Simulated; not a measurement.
# Cl4Ge6Ca6, r2SCAN: a self-consistent calculation at fixed positions

Program: an electronic-structure code (development build), plane waves with its own PAW datasets. The cell is a known structure type with other elements put in, then strained and with its atoms displaced. It was generated, and needn't be a real material.

## Input

Lengths are in Å, energies in eV and positions fractional. Keys for the starting density, mixing and convergence are left out.

```yaml
crystal:
  lattice:
    - [4.2918, 0.039052, -0.104614]
    - [2.094236, -5.292526, -0.150062]
    - [0.371311, -0.262271, -15.154297]
  atoms:
    - { symbol: Cl, position: [0.695324, 0.569987, 0.928097] }
    - { symbol: Cl, position: [0.254549, 0.435555, 0.416586] }
    - { symbol: Cl, position: [0.31824, 0.429778, 0.066313] }
    - { symbol: Cl, position: [0.709767, 0.582685, 0.584005] }
    - { symbol: Ge, position: [0.101154, 0.770317, 0.942441] }
    - { symbol: Ge, position: [0.873547, 0.250874, 0.457009] }
    - { symbol: Ge, position: [0.853153, 0.253826, 0.042335] }
    - { symbol: Ge, position: [0.137168, 0.739677, 0.545461] }
    - { symbol: Ca, position: [0.441534, 0.132488, 0.899834] }
    - { symbol: Ca, position: [0.567164, 0.845178, 0.395844] }
    - { symbol: Ca, position: [0.528722, 0.862348, 0.107007] }
    - { symbol: Ca, position: [0.435728, 0.140354, 0.60954] }
    - { symbol: Ca, position: [0.124593, 0.735347, 0.751653] }
    - { symbol: Ca, position: [0.863464, 0.262333, 0.249945] }
    - { symbol: Ge, position: [0.825511, 0.322566, 0.742477] }
    - { symbol: Ge, position: [0.182234, 0.656939, 0.244319] }
kpoints:
  mp_grid: { grid: [5, 4, 2], shift: [0.5, 0.0, 0.0] }
magnetization:
  spin_polarized: false
scf:
  occupations: { method: fermi_dirac, width: 0.0142 }
  lower_state_search: "off"
hamiltonian:
  pseudopotentials: { kind: paw }
  xc: r2scan
basis:
  ecutwfc: 500
```

## Result

- Free energy: -41082.2232 eV per cell, -2567.6389 eV per atom (its zero depends on the PAW datasets)
- Energy extrapolated to zero smearing: -41082.2198 eV per cell
- Valence electrons: 172
- k-points at the start of the run: 22
- Spin: not polarised

Electrons near each atom are the smooth valence density's integral over a sphere (radii in Å: Cl 1.28, Ge 1.40, Ca 1.40). The spheres may overlap, only waves up to 11 Å⁻¹ are summed, and the values aren't ionic charges.

| Atom | Electrons |
|---|---|
| Cl 1 | 6.43 |
| Cl 2 | 6.36 |
| Cl 3 | 6.44 |
| Cl 4 | 6.38 |
| Ge 5 | 13.08 |
| Ge 6 | 13.03 |
| Ge 7 | 13.23 |
| Ge 8 | 13.07 |
| Ca 9 | 8.51 |
| Ca 10 | 8.44 |
| Ca 11 | 8.46 |
| Ca 12 | 8.47 |
| Ca 13 | 8.47 |
| Ca 14 | 8.45 |
| Ge 15 | 12.87 |
| Ge 16 | 12.89 |

Long-wave Fourier components of the smooth valence density, as its integral over the cell times exp(-iG·r), in electrons:

| h k l | d, Å | Re | Im |
|---|---|---|---|
| 0 0 1 | 15.133 | 0.44 | 1.62 |
| 0 0 2 | 7.567 | 22.1 | -0.40 |
| 0 1 0 | 5.309 | -12.9 | 0.24 |
| 0 1 1 | 5.067 | 4.41 | 1.69 |
| 0 0 3 | 5.044 | 1.79 | 2.66 |
| 0 1 -1 | 4.954 | 0.19 | -2.44 |
| 0 1 2 | 4.422 | 5.49 | 0.82 |
| 0 1 -2 | 4.273 | 9.32 | -2.15 |
| 1 0 0 | 4.003 | 19.8 | 0.74 |
| 1 1 0 | 3.948 | 27.8 | 0.19 |
| 1 0 1 | 3.902 | -5.79 | 2.98 |
| 1 1 1 | 3.876 | 1.48 | 1.79 |
| 1 0 -1 | 3.840 | 1.18 | -1.04 |
| 0 0 4 | 3.783 | 22.1 | 6.09 |

This state isn't known to be the ground state.
